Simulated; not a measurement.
# PO2H2, r2SCAN: a self-consistent calculation at fixed positions

Program: an electronic-structure code (development build), plane waves with its own PAW datasets. The system is an isolated atom, molecule or cluster in a periodic box.

## Input

Lengths are in Å, energies in eV and positions fractional. Keys for the starting density, mixing and convergence are left out.

```yaml
crystal:
  lattice:
    - [13.631997, 0.0, 0.0]
    - [0.0, 14.513164, 0.0]
    - [0.0, 0.0, 12.353251]
  atoms:
    - { symbol: P, position: [0.527874338, 0.488648444, 0.531719542] }
    - { symbol: O, position: [0.453097467, 0.391605945, 0.55622507] }
    - { symbol: H, position: [0.402146733, 0.377730384, 0.521900782] }
    - { symbol: O, position: [0.597853267, 0.586646921, 0.499352868] }
    - { symbol: H, position: [0.565266328, 0.622269616, 0.44377493] }
kpoints:
  mp_grid: { grid: [1, 1, 1], shift: [0.0, 0.0, 0.0] }
magnetization:
  spin_polarized: true
scf:
  occupations: { method: fermi_dirac }
hamiltonian:
  pseudopotentials: { kind: paw }
  xc: r2scan
basis:
  ecutwfc: 500
```

## Result

- Free energy: -1923.8648 eV per cell, -384.7730 eV per atom (its zero depends on the PAW datasets)
- Energy extrapolated to zero smearing: -1923.8634 eV per cell
- Valence electrons: 19
- k-points at the start of the run: 1
- Spin: collinear
- Total spin moment of the cell: about 1.0 μB

Electrons near each atom are the smooth valence density's integral over a sphere (radii in Å: P 1.39, O 0.95, H 0.66). The spheres may overlap, only waves up to 11 Å⁻¹ are summed, and the values aren't ionic charges. The spin moments are the program's own, from other spheres that don't overlap.

| Atom | Electrons | Spin moment, μB |
|---|---|---|
| P 1 | 4.99 | 0.19 |
| O 2 | 5.98 | 0.03 |
| H 3 | 1.45 | 0.00 |
| O 4 | 5.84 | 0.03 |
| H 5 | 1.05 | 0.01 |

Long-wave Fourier components of the smooth valence density, as its integral over the cell times exp(-iG·r), in electrons:

| h k l | d, Å | Re | Im |
|---|---|---|---|
| 0 1 0 | 14.513 | -15.8 | -1.04 |
| 1 0 0 | 13.632 | -16.8 | 2.48 |
| 0 0 1 | 12.353 | -17.8 | 2.92 |
| 1 1 0 | 9.936 | 10.6 | -0.93 |
| 1 -1 0 | 9.936 | 17.4 | -3.72 |
| 0 1 1 | 9.407 | 16.5 | -1.62 |
| 0 1 -1 | 9.407 | 13.2 | 3.16 |
| 1 0 1 | 9.154 | 16.4 | -5.21 |
| 1 0 -1 | 9.154 | 15.1 | 0.26 |
| 1 1 1 | 7.742 | -11.9 | 3.06 |
| 1 1 -1 | 7.742 | -7.91 | -0.72 |
| 1 -1 1 | 7.742 | -15.2 | 6.02 |
| 1 -1 -1 | 7.742 | -17.5 | 0.85 |
| 0 2 0 | 7.257 | 7.97 | 1.12 |

This state isn't known to be the ground state.
